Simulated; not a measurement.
# Te6Cr2Ge2, r2SCAN: a self-consistent calculation at fixed positions

Program: an electronic-structure code (development build), plane waves with its own PAW datasets. The cell is disordered. It was generated, and needn't be a real material.

## Input

Lengths are in Å, energies in eV and positions fractional. Keys for the starting density, mixing and convergence are left out.

```yaml
crystal:
  lattice:
    - [6.364264, 1.012367, 0.438377]
    - [1.841646, 6.431263, 0.496933]
    - [-0.121414, 0.906373, 7.492988]
  atoms:
    - { symbol: Te, position: [0.849252, 0.328977, 0.240557] }
    - { symbol: Te, position: [0.370157, 0.355642, 0.14142] }
    - { symbol: Te, position: [0.43459, 0.677434, 0.420111] }
    - { symbol: Te, position: [0.428425, 0.098687, 0.529759] }
    - { symbol: Te, position: [0.078715, 0.298912, 0.855759] }
    - { symbol: Te, position: [0.610522, 0.315019, 0.766162] }
    - { symbol: Cr, position: [0.950964, 0.872445, 0.630165] }
    - { symbol: Cr, position: [0.345983, 0.778456, 0.88056] }
    - { symbol: Ge, position: [0.021195, 0.769781, 0.225439] }
    - { symbol: Ge, position: [0.624283, 0.923511, 0.04573] }
kpoints:
  mp_grid: { grid: [3, 3, 3], shift: [0.5, 0.0, 0.0] }
magnetization:
  spin_polarized: false
scf:
  occupations: { method: fermi_dirac, width: 0.1317 }
  lower_state_search: "off"
hamiltonian:
  pseudopotentials: { kind: paw }
  xc: r2scan
basis:
  ecutwfc: 500
```

## Result

- Free energy: -57329.2162 eV per cell, -5732.9216 eV per atom (its zero depends on the PAW datasets)
- Energy extrapolated to zero smearing: -57328.8054 eV per cell
- Valence electrons: 152
- k-points at the start of the run: 14
- Spin: not polarised

Electrons near each atom are the smooth valence density's integral over a sphere (radii in Å: Te 1.40, Cr 1.40, Ge 1.40). The spheres may overlap, only waves up to 11 Å⁻¹ are summed, and the values aren't ionic charges.

| Atom | Electrons |
|---|---|
| Te 1 | 13.96 |
| Te 2 | 14.00 |
| Te 3 | 13.98 |
| Te 4 | 13.99 |
| Te 5 | 13.93 |
| Te 6 | 14.01 |
| Cr 7 | 12.62 |
| Cr 8 | 12.71 |
| Ge 9 | 12.58 |
| Ge 10 | 12.62 |

Long-wave Fourier components of the smooth valence density, as the integral over the cell of the density times exp(-iG·r), in electrons:

| h k l | d, Å | Re | Im |
|---|---|---|---|
| 0 0 1 | 7.419 | 8.53 | -2.41 |
| 0 1 0 | 5.980 | 4.11 | -4.74 |
| 1 0 0 | 5.844 | -16.2 | -7.26 |
| 1 1 0 | 5.493 | 8.57 | 9.21 |
| 0 1 1 | 5.102 | 1.06 | 3.06 |
| 1 1 1 | 4.766 | -3.84 | 2.09 |
| 1 0 -1 | 4.611 | 0.16 | 3.72 |
| 1 0 1 | 4.571 | 6.52 | -3.66 |
| 0 1 -1 | 4.310 | -14.4 | -19.0 |
| 1 1 -1 | 4.131 | -14.1 | -3.47 |
| 0 0 2 | 3.709 | -11.5 | -2.93 |
| 1 -1 0 | 3.506 | -9.28 | 0.80 |
| 0 1 2 | 3.425 | 17.9 | 1.86 |
| 1 1 2 | 3.311 | 14.3 | 7.38 |

This state isn't known to be the ground state. Spin polarisation was switched off, and a magnetic state may lie much lower.
